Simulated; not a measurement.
# CaSb2O6, r2SCAN with spin-orbit coupling: a self-consistent calculation at fixed positions

Program: an electronic-structure code (development build), plane waves with its own PAW datasets. The cell matches entry 2009656 of the Crystallography Open Database, at 1.027 times its volume per atom.

## Input

Lengths are in Å, energies in eV and positions fractional. Keys for the starting density, mixing and convergence are left out.

```yaml
crystal:
  lattice:
    - [5.287929, 0.0, 0.0]
    - [-2.643964, 4.579485, 0.0]
    - [0.0, 0.0, 5.067552]
  atoms:
    - { symbol: Ca, position: [0.0, 0.0, 0.0] }
    - { symbol: Sb, position: [0.33333, 0.66667, 0.5] }
    - { symbol: Sb, position: [0.66667, 0.33333, 0.5] }
    - { symbol: O, position: [0.373, 0.0, 0.2899] }
    - { symbol: O, position: [0.0, 0.373, 0.2899] }
    - { symbol: O, position: [0.627, 0.627, 0.2899] }
    - { symbol: O, position: [0.0, 0.627, 0.7101] }
    - { symbol: O, position: [0.627, 0.0, 0.7101] }
    - { symbol: O, position: [0.373, 0.373, 0.7101] }
kpoints:
  mp_grid: { grid: [4, 4, 4], shift: [0.0, 0.0, 0.5] }
magnetization:
  noncollinear: true
  spin_orbit: true
scf:
  occupations: { method: fermi_dirac }
hamiltonian:
  pseudopotentials: { kind: paw_fr }
  xc: r2scan
basis:
  ecutwfc: 500
```

## Result

- Free energy: -18211.9088 eV per cell, -2023.5454 eV per atom (its zero depends on the PAW datasets)
- Energy extrapolated to zero smearing: -18211.9088 eV per cell
- Valence electrons: 76
- k-points at the start of the run: 10
- Spin: spinor wavefunctions, with every site's spin moment under 0.01 μB

Electrons near each atom are the smooth valence density's integral over a sphere (radii in Å: Ca 1.40, Sb 1.40, O 0.95). The spheres may overlap, only waves up to 11 Å⁻¹ are summed, and the values aren't ionic charges.

| Atom | Electrons |
|---|---|
| Ca 1 | 8.35 |
| Sb 2 | 14.02 |
| Sb 3 | 14.02 |
| O 4 | 5.81 |
| O 5 | 5.81 |
| O 6 | 5.81 |
| O 7 | 5.81 |
| O 8 | 5.81 |
| O 9 | 5.81 |

Long-wave Fourier components of the smooth valence density, as its integral over the cell times exp(-iG·r), in electrons:

| h k l | d, Å | Re | Im |
|---|---|---|---|
| 0 0 1 | 5.068 | -24.0 | 0.00 |
| 0 1 0 | 4.580 | -8.18 | 0.00 |
| 1 -1 0 | 4.580 | -8.18 | 0.00 |
| 1 0 0 | 4.580 | -8.18 | 0.00 |
| 0 1 1 | 3.398 | 16.5 | 0.00 |
| 0 1 -1 | 3.398 | 16.5 | 0.00 |
| 1 0 1 | 3.398 | 16.5 | 0.00 |
| 1 0 -1 | 3.398 | 16.5 | 0.00 |
| 1 -1 1 | 3.398 | 16.5 | 0.00 |
| 1 -1 -1 | 3.398 | 16.5 | 0.00 |
| 1 -2 0 | 2.644 | 8.88 | 0.00 |
| 1 1 0 | 2.644 | 8.88 | 0.00 |
| 2 -1 0 | 2.644 | 8.88 | 0.00 |
| 0 0 2 | 2.534 | -0.80 | 0.00 |

This state isn't known to be the ground state.
